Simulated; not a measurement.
# Ba2CaOsO6, r2SCAN: a self-consistent calculation at fixed positions

Program: an electronic-structure code (development build), plane waves with its own PAW datasets. The cell is strained, with displaced atoms. It was generated, and needn't be a real material.

## Input

Lengths are in Å, energies in eV and positions fractional. Keys for the starting density, mixing and convergence are left out.

```yaml
crystal:
  lattice:
    - [-0.016766, 4.134724, 4.178911]
    - [4.173974, -0.032086, 4.194231]
    - [4.152082, 4.128151, -0.010193]
  atoms:
    - { symbol: Ba, position: [0.221832, 0.252931, 0.2671] }
    - { symbol: Ba, position: [0.753085, 0.729389, 0.758143] }
    - { symbol: Ca, position: [0.493812, 0.505635, 0.490141] }
    - { symbol: Os, position: [0.986545, 0.02115, 0.988991] }
    - { symbol: O, position: [0.766882, 0.230206, 0.214838] }
    - { symbol: O, position: [0.25383, 0.762309, 0.221872] }
    - { symbol: O, position: [0.225053, 0.796051, 0.720634] }
    - { symbol: O, position: [0.802379, 0.233082, 0.740553] }
    - { symbol: O, position: [0.244559, 0.237524, 0.76858] }
    - { symbol: O, position: [0.807539, 0.734908, 0.229684] }
kpoints:
  mp_grid: { grid: [4, 4, 4], shift: [0.5, 0.5, 0.0] }
magnetization:
  spin_polarized: false
scf:
  occupations: { method: fermi_dirac }
  lower_state_search: "off"
hamiltonian:
  pseudopotentials: { kind: paw }
  xc: r2scan
basis:
  ecutwfc: 500
```

## Result

- Free energy: -28568.1551 eV per cell, -2856.8155 eV per atom (its zero depends on the PAW datasets)
- Energy extrapolated to zero smearing: -28568.0333 eV per cell
- Valence electrons: 82
- k-points at the start of the run: 32
- Spin: not polarised

Electrons near each atom are the smooth valence density's integral over a sphere (radii in Å: Ba 1.40, Ca 1.40, Os 1.40, O 0.95). The spheres may overlap, only waves up to 11 Å⁻¹ are summed, and the values aren't ionic charges.

| Atom | Electrons |
|---|---|
| Ba 1 | 7.39 |
| Ba 2 | 7.36 |
| Ca 3 | 8.94 |
| Os 4 | 15.74 |
| O 5 | 5.79 |
| O 6 | 5.69 |
| O 7 | 5.69 |
| O 8 | 5.81 |
| O 9 | 5.71 |
| O 10 | 5.70 |

Long-wave Fourier components of the smooth valence density, as the integral over the cell of the density times exp(-iG·r), in electrons:

| h k l | d, Å | Re | Im |
|---|---|---|---|
| 0 1 0 | 4.842 | 6.75 | -1.42 |
| 1 0 0 | 4.818 | 11.0 | 0.00 |
| 0 0 1 | 4.808 | 6.39 | 0.52 |
| 1 1 1 | 4.792 | 7.68 | -0.20 |
| 1 1 0 | 4.192 | 18.2 | -3.52 |
| 0 1 1 | 4.171 | 18.3 | 0.86 |
| 1 0 1 | 4.147 | 17.8 | 3.78 |
| 1 2 1 | 2.958 | 12.2 | -1.00 |
| 0 1 -1 | 2.957 | 11.4 | -3.71 |
| 1 0 -1 | 2.955 | 12.2 | 1.45 |
| 1 -1 0 | 2.955 | 12.1 | 1.00 |
| 2 1 1 | 2.939 | 12.6 | 7.82 |
| 1 1 2 | 2.928 | 12.4 | -2.97 |
| 1 2 0 | 2.531 | 3.56 | -1.46 |

This state isn't known to be the ground state.
